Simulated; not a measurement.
# Cu2O4Cr2, r2SCAN: a self-consistent calculation at fixed positions

Program: an electronic-structure code (development build), plane waves with its own PAW datasets. The cell matches entry 8104065 of the Crystallography Open Database, at 1.022 times its volume per atom.

## Input

Lengths are in Å, energies in eV and positions fractional. Keys for the starting density, mixing and convergence are left out.

```yaml
crystal:
  lattice:
    - [2.99577875, 0.0, 0.0]
    - [-1.49788938, 2.59442096, 0.0]
    - [0.0, 0.0, 11.48348278]
  atoms:
    - { symbol: Cu, position: [0.3333, 0.6667, 0.25], spin: 1.0 }
    - { symbol: Cu, position: [0.6666, 0.3333, 0.75], spin: -1.0 }
    - { symbol: O, position: [0.3333, 0.6667, 0.0881] }
    - { symbol: O, position: [0.6666, 0.3333, 0.5881] }
    - { symbol: O, position: [0.3333, 0.6667, 0.4119] }
    - { symbol: O, position: [0.6667, 0.3334, 0.9119] }
    - { symbol: Cr, position: [0.0, 0.0, 0.0], spin: 3.0 }
    - { symbol: Cr, position: [0.0, 0.0, 0.5], spin: -3.0 }
kpoints:
  mp_grid: { grid: [7, 7, 2], shift: [0.0, 0.0, 0.5] }
magnetization:
  spin_polarized: true
scf:
  occupations: { method: methfessel_paxton, width: 0.0928 }
hamiltonian:
  pseudopotentials: { kind: paw }
  xc: r2scan
basis:
  ecutwfc: 500
```

## Result

- Free energy: -22305.8609 eV per cell, -2788.2326 eV per atom (its zero depends on the PAW datasets)
- Energy extrapolated to zero smearing: -22305.8609 eV per cell
- Valence electrons: 90
- k-points at the start of the run: 49
- Spin: collinear
- Total spin moment of the cell: about 0.0 μB

Electrons near each atom are the smooth valence density's integral over a sphere (radii in Å: Cu 1.40, O 0.95, Cr 1.40). The spheres may overlap, only waves up to 11 Å⁻¹ are summed, and the values aren't ionic charges. The spin moments are the program's own, from other spheres that don't overlap.

| Atom | Electrons | Spin moment, μB |
|---|---|---|
| Cu 1 | 18.88 | 0.00 |
| Cu 2 | 18.88 | 0.00 |
| O 3 | 5.79 | 0.00 |
| O 4 | 5.79 | 0.00 |
| O 5 | 5.79 | 0.00 |
| O 6 | 5.79 | 0.00 |
| Cr 7 | 13.93 | 2.47 |
| Cr 8 | 13.93 | -2.47 |

Long-wave Fourier components of the smooth valence density, as its integral over the cell times exp(-iG·r), in electrons:

| h k l | d, Å | Re | Im |
|---|---|---|---|
| 0 0 2 | 5.742 | -0.55 | 0.00 |
| 0 0 4 | 2.871 | 36.2 | 0.00 |
| 0 1 0 | 2.594 | -4.79 | 0.00 |
| 1 -1 0 | 2.594 | -4.80 | -0.01 |
| 1 0 0 | 2.594 | -4.80 | -0.01 |
| 0 1 1 | 2.531 | 30.3 | 0.00 |
| 0 1 -1 | 2.531 | -30.3 | 0.00 |
| 1 -1 1 | 2.531 | 30.3 | 0.01 |
| 1 -1 -1 | 2.531 | -30.3 | -0.01 |
| 1 0 1 | 2.531 | -30.3 | -0.01 |
| 1 0 -1 | 2.531 | 30.3 | 0.01 |
| 0 1 2 | 2.364 | 25.1 | 0.00 |
| 0 1 -2 | 2.364 | 25.1 | 0.00 |
| 1 -1 2 | 2.364 | 25.1 | 0.00 |

This state isn't known to be the ground state.
